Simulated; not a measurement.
# Mg4Si4Ce2, r2SCAN: a self-consistent calculation at fixed positions

Program: an electronic-structure code (development build), plane waves with its own PAW datasets. The cell is a slab in vacuum. It was generated, and needn't be a real material.

## Input

Lengths are in Å, energies in eV and positions fractional. Keys for the starting density, mixing and convergence are left out.

```yaml
crystal:
  lattice:
    - [7.067599, 0.0, 0.0]
    - [0.004004, -4.142984, 0.0]
    - [0.0, 0.0, 14.99919]
  atoms:
    - { symbol: Mg, position: [0.296987, 0.972561, 0.131891] }
    - { symbol: Mg, position: [0.9011, 0.031425, 0.356794] }
    - { symbol: Mg, position: [0.460123, 0.471288, 0.040945] }
    - { symbol: Mg, position: [0.083414, 0.486538, 0.254892] }
    - { symbol: Si, position: [0.120207, 0.452196, 0.079204] }
    - { symbol: Si, position: [0.775208, 0.483222, 0.293099] }
    - { symbol: Si, position: [0.462556, 0.460352, 0.182593] }
    - { symbol: Si, position: [0.06406, 0.511393, 0.407714] }
    - { symbol: Ce, position: [0.806134, 0.955308, 0.146867] }
    - { symbol: Ce, position: [0.451024, 0.00735, 0.372234] }
kpoints:
  mp_grid: { grid: [3, 4, 1], shift: [0.0, 0.0, 0.0] }
magnetization:
  spin_polarized: false
scf:
  occupations: { method: fermi_dirac }
  lower_state_search: standard
hamiltonian:
  pseudopotentials: { kind: paw }
  xc: r2scan
basis:
  ecutwfc: 500
```

## Result

- Free energy: -23436.1808 eV per cell, -2343.6181 eV per atom (its zero depends on the PAW datasets)
- Energy extrapolated to zero smearing: -23435.8908 eV per cell
- Valence electrons: 80
- k-points at the start of the run: 7
- Spin: not polarised

Electrons near each atom are the smooth valence density's integral over a sphere (radii in Å: Mg 1.40, Si 1.40, Ce 1.40). The spheres may overlap, only waves up to 11 Å⁻¹ are summed, and the values aren't ionic charges.

| Atom | Electrons |
|---|---|
| Mg 1 | 9.34 |
| Mg 2 | 9.43 |
| Mg 3 | 9.29 |
| Mg 4 | 9.47 |
| Si 5 | 3.31 |
| Si 6 | 3.57 |
| Si 7 | 3.49 |
| Si 8 | 3.28 |
| Ce 9 | 9.30 |
| Ce 10 | 9.22 |

Long-wave Fourier components of the smooth valence density, as its integral over the cell times exp(-iG·r), in electrons:

| h k l | d, Å | Re | Im |
|---|---|---|---|
| 0 0 1 | 14.999 | 9.43 | -55.7 |
| 0 0 2 | 7.500 | -9.30 | -4.40 |
| 1 0 0 | 7.068 | 0.97 | -5.19 |
| 1 0 1 | 6.393 | -10.5 | -11.7 |
| 1 0 -1 | 6.393 | -7.09 | 0.08 |
| 1 0 2 | 5.144 | -19.2 | 2.68 |
| 1 0 -2 | 5.144 | -6.59 | -9.52 |
| 0 0 3 | 5.000 | 6.43 | -17.2 |
| 0 1 0 | 4.143 | 5.01 | -1.97 |
| 1 0 3 | 4.082 | -4.53 | 13.6 |
| 1 0 -3 | 4.082 | 1.04 | -8.20 |
| 0 1 1 | 3.993 | -8.57 | -4.94 |
| 0 1 -1 | 3.993 | -6.74 | 7.13 |
| 0 0 4 | 3.750 | -16.2 | -7.32 |

This state isn't known to be the ground state.
